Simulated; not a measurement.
# Sn2, LDA: a self-consistent calculation at fixed positions

Program: an electronic-structure code (development build), plane waves with its own PAW datasets. The cell matches entry 7040217 of the Crystallography Open Database, at 0.983 times its volume per atom.

## Input

Lengths are in Å, energies in eV and positions fractional. Keys for the starting density, mixing and convergence are left out.

```yaml
crystal:
  lattice:
    - [-2.89981728, 2.89981728, 1.58223831]
    - [2.89981728, -2.89981728, 1.58223831]
    - [2.89981728, 2.89981728, -1.58223831]
  atoms:
    - { symbol: Sn, position: [0.125, 0.875, 0.25] }
    - { symbol: Sn, position: [0.875, 0.125, 0.75] }
kpoints:
  mp_grid: { grid: [6, 6, 5], shift: [0.5, 0.5, 0.5] }
magnetization:
  spin_polarized: false
scf:
  occupations: { method: cold, width: 0.0397 }
  lower_state_search: "off"
hamiltonian:
  pseudopotentials: { kind: paw }
  xc: lda
basis:
  ecutwfc: 420
```

## Result

- Free energy: -11759.0684 eV per cell, -5879.5342 eV per atom (its zero depends on the PAW datasets)
- Energy extrapolated to zero smearing: -11759.0684 eV per cell
- Valence electrons: 28
- k-points at the start of the run: 54
- Spin: not polarised

Electrons near each atom are the smooth valence density's integral over a sphere (radii in Å: Sn 1.40). The spheres may overlap, only waves up to 11 Å⁻¹ are summed, and the values aren't ionic charges.

| Atom | Electrons |
|---|---|
| Sn 1 | 12.24 |
| Sn 2 | 12.24 |

Long-wave Fourier components of the smooth valence density, as its integral over the cell times exp(-iG·r), in electrons:

| h k l | d, Å | Re | Im |
|---|---|---|---|
| 1 -1 1 | 2.900 | -15.8 | 0.00 |
| 1 -1 -1 | 2.900 | 15.8 | 0.00 |
| 0 1 0 | 2.778 | 10.8 | 0.00 |
| 0 1 -1 | 2.778 | -10.7 | 0.00 |
| 1 0 0 | 2.778 | 10.8 | 0.00 |
| 1 0 -1 | 2.778 | 10.7 | 0.00 |
| 0 0 2 | 2.050 | -10.7 | 0.00 |
| 2 -2 0 | 2.050 | -10.7 | 0.00 |
| 0 1 1 | 2.006 | 7.34 | 0.00 |
| 0 1 -2 | 2.006 | -7.33 | 0.00 |
| 1 0 1 | 2.006 | -7.34 | 0.00 |
| 1 0 -2 | 2.006 | -7.33 | 0.00 |
| 1 -2 0 | 2.006 | -7.34 | 0.00 |
| 1 -2 1 | 2.006 | -7.34 | 0.00 |

This state isn't known to be the ground state.
